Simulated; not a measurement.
# InNSc3, PBEsol: a self-consistent calculation at fixed positions

Program: an electronic-structure code (development build), plane waves with its own PAW datasets. The cell matches entry 1533894 of the Crystallography Open Database, at 1.032 times its volume per atom.

## Input

Lengths are in Å, energies in eV and positions fractional. Keys for the starting density, mixing and convergence are left out.

```yaml
crystal:
  lattice:
    - [4.495305, 0.0, 0.0]
    - [0.0, 4.495305, 0.0]
    - [0.0, 0.0, 4.495305]
  atoms:
    - { symbol: In, position: [0.0, 0.0, 0.0] }
    - { symbol: "N", position: [0.5, 0.5, 0.5] }
    - { symbol: Sc, position: [0.5, 0.5, 0.0] }
    - { symbol: Sc, position: [0.0, 0.5, 0.5] }
    - { symbol: Sc, position: [0.5, 0.0, 0.5] }
kpoints:
  mp_grid: { grid: [4, 4, 4], shift: [0.0, 0.0, 0.0] }
magnetization:
  spin_polarized: false
scf:
  occupations: { method: fermi_dirac, width: 0.0109 }
  lower_state_search: "off"
hamiltonian:
  pseudopotentials: { kind: paw }
  xc: pbesol
basis:
  ecutwfc: 420
```

## Result

- Free energy: -12244.0601 eV per cell, -2448.8120 eV per atom (its zero depends on the PAW datasets)
- Energy extrapolated to zero smearing: -12244.0581 eV per cell
- Valence electrons: 51
- k-points at the start of the run: 10
- Spin: not polarised

Electrons near each atom are the smooth valence density's integral over a sphere (radii in Å: In 1.40, N 1.02, Sc 1.40). The spheres may overlap, only waves up to 11 Å⁻¹ are summed, and the values aren't ionic charges.

| Atom | Electrons |
|---|---|
| In 1 | 11.63 |
| N 2 | 4.87 |
| Sc 3 | 9.67 |
| Sc 4 | 9.67 |
| Sc 5 | 9.67 |

Long-wave Fourier components of the smooth valence density, as its integral over the cell times exp(-iG·r), in electrons:

| h k l | d, Å | Re | Im |
|---|---|---|---|
| 0 0 1 | 4.495 | -2.52 | 0.00 |
| 0 1 0 | 4.495 | -2.52 | 0.00 |
| 1 0 0 | 4.495 | -2.52 | 0.00 |
| 0 1 1 | 3.179 | 4.95 | 0.00 |
| 0 1 -1 | 3.179 | 4.95 | 0.00 |
| 1 0 1 | 3.179 | 4.95 | 0.00 |
| 1 0 -1 | 3.179 | 4.95 | 0.00 |
| 1 1 0 | 3.179 | 4.95 | 0.00 |
| 1 -1 0 | 3.179 | 4.95 | 0.00 |
| 1 1 1 | 2.595 | 20.0 | 0.00 |
| 1 1 -1 | 2.595 | 20.0 | 0.00 |
| 1 -1 1 | 2.595 | 20.0 | 0.00 |
| 1 -1 -1 | 2.595 | 20.0 | 0.00 |
| 0 0 2 | 2.248 | 22.2 | 0.00 |

This state isn't known to be the ground state.
